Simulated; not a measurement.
# Ir2Rb2Br6, B3LYP: a self-consistent calculation at fixed positions

Program: an electronic-structure code (development build), plane waves with its own PAW datasets. The cell is a known structure type with other elements put in, at an estimated volume. It was generated, and needn't be a real material.

## Input

Lengths are in Å, energies in eV and positions fractional. Keys for the starting density, mixing and convergence are left out.

```yaml
crystal:
  lattice:
    - [3.631785, 6.290434, 0.0]
    - [-3.631785, 6.290434, 0.0]
    - [0.0, 0.0, 6.204217]
  atoms:
    - { symbol: Ir, position: [0.0, 0.0, 0.0] }
    - { symbol: Ir, position: [0.0, 0.0, 0.5] }
    - { symbol: Rb, position: [0.3333, 0.3334, 0.75] }
    - { symbol: Rb, position: [0.6666, 0.6667, 0.25] }
    - { symbol: Br, position: [0.157, 0.686, 0.25] }
    - { symbol: Br, position: [0.314, 0.843, 0.75] }
    - { symbol: Br, position: [0.157, 0.157, 0.25] }
    - { symbol: Br, position: [0.843, 0.314, 0.75] }
    - { symbol: Br, position: [0.686, 0.157, 0.25] }
    - { symbol: Br, position: [0.843, 0.843, 0.75] }
kpoints:
  mp_grid: { grid: [2, 2, 2], shift: [0, 0, 0] }
magnetization:
  spin_polarized: false
scf:
  occupations: { method: fermi_dirac }
hamiltonian:
  pseudopotentials: { kind: paw }
  xc: b3lyp
basis:
  ecutwfc: 420
```

## Result

The hybrid ran on the mesh above. Its free energy and density were then corrected to a 3×3×3 mesh, by adding the change that a BLYP run showed between the two meshes.

- Free energy: -47224.3525 eV per cell, -4722.4352 eV per atom (its zero depends on the PAW datasets)
- Valence electrons: 94
- k-points at the start of the run: 6
- Spin: not polarised

Electrons near each atom are the smooth valence density's integral over a sphere (radii in Å: Ir 1.40, Rb 1.40, Br 1.40). The spheres may overlap, only waves up to 11 Å⁻¹ are summed, and the values aren't ionic charges.

| Atom | Electrons |
|---|---|
| Ir 1 | 16.09 |
| Ir 2 | 16.09 |
| Rb 3 | 7.44 |
| Rb 4 | 7.44 |
| Br 5 | 6.25 |
| Br 6 | 6.25 |
| Br 7 | 6.25 |
| Br 8 | 6.25 |
| Br 9 | 6.25 |
| Br 10 | 6.25 |

Long-wave Fourier components of the smooth valence density, as its integral over the cell times exp(-iG·r), in electrons:

| h k l | d, Å | Re | Im |
|---|---|---|---|
| 0 1 0 | 6.290 | 30.7 | 0.00 |
| 1 0 0 | 6.290 | 30.7 | 0.00 |
| 1 1 0 | 6.290 | 30.7 | 0.00 |
| 0 1 1 | 4.417 | 3.35 | 0.00 |
| 0 1 -1 | 4.417 | -3.35 | 0.00 |
| 1 0 1 | 4.417 | 3.35 | 0.00 |
| 1 0 -1 | 4.417 | -3.35 | 0.00 |
| 1 1 1 | 4.417 | -3.36 | 0.00 |
| 1 1 -1 | 4.417 | 3.36 | 0.00 |
| 1 -1 0 | 3.632 | 25.9 | 0.01 |
| 1 2 0 | 3.632 | 25.9 | 0.00 |
| 2 1 0 | 3.632 | 25.9 | 0.00 |
| 0 2 0 | 3.145 | 7.24 | 0.00 |
| 2 0 0 | 3.145 | 7.24 | 0.00 |

This state isn't known to be the ground state.
